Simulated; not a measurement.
# F6VHf, PBE: a self-consistent calculation at fixed positions

Program: an electronic-structure code (development build), plane waves with its own PAW datasets. The cell matches entry 1532184 of the Crystallography Open Database, at 1.034 times its volume per atom.

## Input

Lengths are in Å, energies in eV and positions fractional. Keys for the starting density, mixing and convergence are left out.

```yaml
crystal:
  lattice:
    - [0.0, 4.066489, 4.066489]
    - [4.066489, 0.0, 4.066489]
    - [4.066489, 4.066489, 0.0]
  atoms:
    - { symbol: F, position: [0.24491, 0.24491, 0.75509] }
    - { symbol: F, position: [0.75509, 0.75509, 0.24491] }
    - { symbol: F, position: [0.75509, 0.24491, 0.24491] }
    - { symbol: F, position: [0.24491, 0.75509, 0.75509] }
    - { symbol: F, position: [0.24491, 0.75509, 0.24491] }
    - { symbol: F, position: [0.75509, 0.24491, 0.75509] }
    - { symbol: V, position: [0.5, 0.5, 0.5] }
    - { symbol: Hf, position: [0.0, 0.0, 0.0] }
kpoints:
  mp_grid: { grid: [4, 4, 4], shift: [0.0, 0.0, 0.0] }
magnetization:
  spin_polarized: false
scf:
  occupations: { method: fermi_dirac }
  lower_state_search: "off"
hamiltonian:
  pseudopotentials: { kind: paw }
  xc: pbe
basis:
  ecutwfc: 420
```

## Result

- Free energy: -23492.0562 eV per cell, -2936.5070 eV per atom (its zero depends on the PAW datasets)
- Energy extrapolated to zero smearing: -23491.8781 eV per cell
- Valence electrons: 81
- k-points at the start of the run: 8
- Spin: not polarised

Electrons near each atom are the smooth valence density's integral over a sphere (radii in Å: F 0.96, V 1.40, Hf 1.40). The spheres may overlap, only waves up to 11 Å⁻¹ are summed, and the values aren't ionic charges.

| Atom | Electrons |
|---|---|
| F 1 | 6.76 |
| F 2 | 6.76 |
| F 3 | 6.76 |
| F 4 | 6.76 |
| F 5 | 6.76 |
| F 6 | 6.76 |
| V 7 | 12.18 |
| Hf 8 | 24.59 |

Long-wave Fourier components of the smooth valence density, as its integral over the cell times exp(-iG·r), in electrons:

| h k l | d, Å | Re | Im |
|---|---|---|---|
| 0 0 1 | 4.696 | 12.1 | 0.00 |
| 0 1 0 | 4.696 | 12.1 | 0.00 |
| 1 0 0 | 4.696 | 12.1 | 0.00 |
| 1 1 1 | 4.696 | 12.1 | 0.00 |
| 0 1 1 | 4.066 | 42.3 | 0.00 |
| 1 0 1 | 4.066 | 42.3 | 0.00 |
| 1 1 0 | 4.066 | 42.3 | 0.00 |
| 0 1 -1 | 2.875 | 14.2 | 0.00 |
| 1 0 -1 | 2.875 | 14.2 | 0.00 |
| 1 1 2 | 2.875 | 14.2 | 0.00 |
| 1 -1 0 | 2.875 | 14.2 | 0.00 |
| 1 2 1 | 2.875 | 14.2 | 0.00 |
| 2 1 1 | 2.875 | 14.2 | 0.00 |
| 0 1 2 | 2.452 | 7.52 | 0.00 |

This state isn't known to be the ground state.
